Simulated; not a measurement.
# YGe2Al2, PBE: a self-consistent calculation at fixed positions

Program: an electronic-structure code (development build), plane waves with its own PAW datasets. The cell matches entry 1537030 of the Crystallography Open Database, at 0.980 times its volume per atom.

## Input

Lengths are in Å, energies in eV and positions fractional. Keys for the starting density, mixing and convergence are left out.

```yaml
crystal:
  lattice:
    - [4.176857, 0.0, 0.0]
    - [-2.088428, 3.617267, 0.0]
    - [0.0, 0.0, 6.654165]
  atoms:
    - { symbol: "Y", position: [0.0, 0.0, 0.0] }
    - { symbol: Ge, position: [0.3333, 0.6667, 0.2573] }
    - { symbol: Ge, position: [0.6667, 0.3333, 0.7427] }
    - { symbol: Al, position: [0.3333, 0.6667, 0.642] }
    - { symbol: Al, position: [0.6667, 0.3333, 0.358] }
kpoints:
  mp_grid: { grid: [5, 5, 3], shift: [0.0, 0.0, 0.5] }
magnetization:
  spin_polarized: false
scf:
  occupations: { method: fermi_dirac }
  lower_state_search: "off"
hamiltonian:
  pseudopotentials: { kind: paw }
  xc: pbe
basis:
  ecutwfc: 420
```

## Result

- Free energy: -13515.7613 eV per cell, -2703.1523 eV per atom (its zero depends on the PAW datasets)
- Energy extrapolated to zero smearing: -13515.7385 eV per cell
- Valence electrons: 45
- k-points at the start of the run: 24
- Spin: not polarised

Electrons near each atom are the smooth valence density's integral over a sphere (radii in Å: Y 1.40, Ge 1.40, Al 1.40). The spheres may overlap, only waves up to 11 Å⁻¹ are summed, and the values aren't ionic charges.

| Atom | Electrons |
|---|---|
| Y 1 | 8.92 |
| Ge 2 | 13.32 |
| Ge 3 | 13.32 |
| Al 4 | 2.26 |
| Al 5 | 2.26 |

Long-wave Fourier components of the smooth valence density, as its integral over the cell times exp(-iG·r), in electrons:

| h k l | d, Å | Re | Im |
|---|---|---|---|
| 0 0 1 | 6.654 | 5.26 | 0.00 |
| 0 1 0 | 3.617 | -5.31 | 0.00 |
| 1 0 0 | 3.617 | -5.31 | 0.00 |
| 1 -1 0 | 3.617 | -5.32 | 0.00 |
| 0 0 2 | 3.327 | -15.0 | 0.00 |
| 0 1 1 | 3.178 | 23.0 | 0.00 |
| 0 1 -1 | 3.178 | -10.2 | 0.00 |
| 1 0 1 | 3.178 | -10.2 | 0.00 |
| 1 0 -1 | 3.178 | 23.0 | 0.00 |
| 1 -1 1 | 3.178 | 23.0 | 0.00 |
| 1 -1 -1 | 3.178 | -10.2 | 0.00 |
| 0 1 2 | 2.449 | 11.3 | 0.00 |
| 0 1 -2 | 2.449 | 13.7 | 0.00 |
| 1 0 2 | 2.449 | 13.7 | 0.00 |

This state isn't known to be the ground state.
